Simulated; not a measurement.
# CaGdO3, r2SCAN: a self-consistent calculation at fixed positions

Program: an electronic-structure code (development build), plane waves with its own PAW datasets. The cell is a known structure type with other elements put in, then strained and with its atoms displaced. It was generated, and needn't be a real material.

## Input

Lengths are in Å, energies in eV and positions fractional. Keys for the starting density, mixing and convergence are left out.

```yaml
crystal:
  lattice:
    - [4.429421, 0.017512, -0.012334]
    - [0.017512, 4.365812, 0.028329]
    - [-0.012334, 0.028329, 4.459452]
  atoms:
    - { symbol: Ca, position: [0.994651, 0.022388, 0.004134] }
    - { symbol: Gd, position: [0.493266, 0.484678, 0.529392] }
    - { symbol: O, position: [0.509439, 0.475807, 0.058752] }
    - { symbol: O, position: [0.996956, 0.527063, 0.45206] }
    - { symbol: O, position: [0.520519, 0.987726, 0.470656] }
kpoints:
  mp_grid: { grid: [4, 4, 4], shift: [0.5, 0.0, 0.0] }
magnetization:
  spin_polarized: false
scf:
  occupations: { method: fermi_dirac }
  lower_state_search: standard
hamiltonian:
  pseudopotentials: { kind: paw }
  xc: r2scan
basis:
  ecutwfc: 500
```

## Result

- Free energy: -12870.6580 eV per cell, -2574.1316 eV per atom (its zero depends on the PAW datasets)
- Energy extrapolated to zero smearing: -12870.6492 eV per cell
- Valence electrons: 46
- k-points at the start of the run: 32
- Spin: not polarised

Electrons near each atom are the smooth valence density's integral over a sphere (radii in Å: Ca 1.40, Gd 1.40, O 0.95). The spheres may overlap, only waves up to 11 Å⁻¹ are summed, and the values aren't ionic charges.

| Atom | Electrons |
|---|---|
| Ca 1 | 8.13 |
| Gd 2 | 16.04 |
| O 3 | 5.61 |
| O 4 | 5.59 |
| O 5 | 5.61 |

Long-wave Fourier components of the smooth valence density, as its integral over the cell times exp(-iG·r), in electrons:

| h k l | d, Å | Re | Im |
|---|---|---|---|
| 0 0 1 | 4.459 | -11.6 | -2.34 |
| 1 0 0 | 4.429 | -11.7 | 0.81 |
| 0 1 0 | 4.365 | -11.6 | -1.77 |
| 1 0 -1 | 3.151 | 11.7 | 1.27 |
| 0 1 1 | 3.140 | 11.9 | -1.54 |
| 1 0 1 | 3.134 | 12.3 | -0.79 |
| 1 1 0 | 3.122 | 11.7 | 2.29 |
| 0 1 -1 | 3.099 | 11.4 | -1.59 |
| 1 -1 0 | 3.097 | 11.7 | -0.48 |
| 1 1 1 | 2.564 | 7.65 | -0.19 |
| 1 -1 -1 | 2.559 | 7.51 | -1.56 |
| 1 1 -1 | 2.551 | 7.42 | -4.15 |
| 1 -1 1 | 2.528 | 6.92 | 2.42 |
| 0 0 2 | 2.230 | 19.9 | -2.22 |

This state isn't known to be the ground state.
